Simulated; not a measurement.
# O9P3KNi, PBEsol: a self-consistent calculation at fixed positions

Program: an electronic-structure code (development build), plane waves with its own PAW datasets. The cell is strained, with displaced atoms. It was generated, and needn't be a real material.

## Input

Lengths are in Å, energies in eV and positions fractional. Keys for the starting density, mixing and convergence are left out.

```yaml
crystal:
  lattice:
    - [4.945958, 3.019541, 2.411325]
    - [-4.847751, 2.905239, 2.341393]
    - [-0.049885, -6.018898, 2.494319]
  atoms:
    - { symbol: O, position: [0.646344, 0.911398, 0.953035] }
    - { symbol: O, position: [0.946669, 0.642797, 0.904637] }
    - { symbol: O, position: [0.898729, 0.93856, 0.640676] }
    - { symbol: P, position: [0.483406, 0.036277, 0.909424] }
    - { symbol: P, position: [0.897145, 0.483901, 0.040918] }
    - { symbol: P, position: [0.027415, 0.894534, 0.472439] }
    - { symbol: O, position: [0.282438, 0.871119, 0.62627] }
    - { symbol: O, position: [0.628961, 0.285659, 0.875838] }
    - { symbol: O, position: [0.868853, 0.622701, 0.278414] }
    - { symbol: K, position: [0.489431, 0.49696, 0.490528] }
    - { symbol: O, position: [0.370649, 0.10978, 0.063706] }
    - { symbol: O, position: [0.061154, 0.364769, 0.096945] }
    - { symbol: O, position: [0.102423, 0.071095, 0.369068] }
    - { symbol: Ni, position: [0.994575, 0.000106, 0.994135] }
kpoints:
  mp_grid: { grid: [3, 4, 3], shift: [0.0, 0.0, 0.0] }
magnetization:
  spin_polarized: false
scf:
  occupations: { method: fermi_dirac }
  lower_state_search: "off"
hamiltonian:
  pseudopotentials: { kind: paw }
  xc: pbesol
basis:
  ecutwfc: 420
```

## Result

- Free energy: -14592.7330 eV per cell, -1042.3381 eV per atom (its zero depends on the PAW datasets)
- Energy extrapolated to zero smearing: -14592.6002 eV per cell
- Valence electrons: 96
- k-points at the start of the run: 19
- Spin: not polarised

Electrons near each atom are the smooth valence density's integral over a sphere (radii in Å: O 0.95, P 1.39, K 1.40, Ni 1.38). The spheres may overlap, only waves up to 11 Å⁻¹ are summed, and the values aren't ionic charges.

| Atom | Electrons |
|---|---|
| O 1 | 5.97 |
| O 2 | 5.84 |
| O 3 | 5.82 |
| P 4 | 9.62 |
| P 5 | 9.70 |
| P 6 | 9.05 |
| O 7 | 5.87 |
| O 8 | 5.94 |
| O 9 | 5.98 |
| K 10 | 7.81 |
| O 11 | 5.96 |
| O 12 | 5.99 |
| O 13 | 5.88 |
| Ni 14 | 17.55 |

Long-wave Fourier components of the smooth valence density, as the integral over the cell of the density times exp(-iG·r), in electrons:

| h k l | d, Å | Re | Im |
|---|---|---|---|
| 0 0 1 | 5.712 | 23.3 | 2.65 |
| 1 0 0 | 5.562 | 22.7 | 3.90 |
| 0 1 0 | 5.451 | 22.3 | 2.50 |
| 1 0 -1 | 5.159 | 17.7 | 17.6 |
| 0 1 -1 | 5.055 | 18.2 | -18.6 |
| 1 -1 0 | 4.896 | 18.0 | -16.3 |
| 1 1 -1 | 3.771 | -4.75 | -5.81 |
| 1 -1 -1 | 3.723 | -5.39 | 5.54 |
| 1 -1 1 | 3.711 | -5.31 | -5.69 |
| 1 0 1 | 3.364 | 7.77 | 1.22 |
| 0 1 1 | 3.343 | 7.23 | -0.76 |
| 1 1 0 | 3.329 | 7.11 | 0.41 |
| 1 0 -2 | 3.099 | 15.2 | -0.61 |
| 0 1 -2 | 3.073 | 14.1 | -0.09 |

This state isn't known to be the ground state. Spin polarisation was switched off, and a magnetic state may lie much lower.
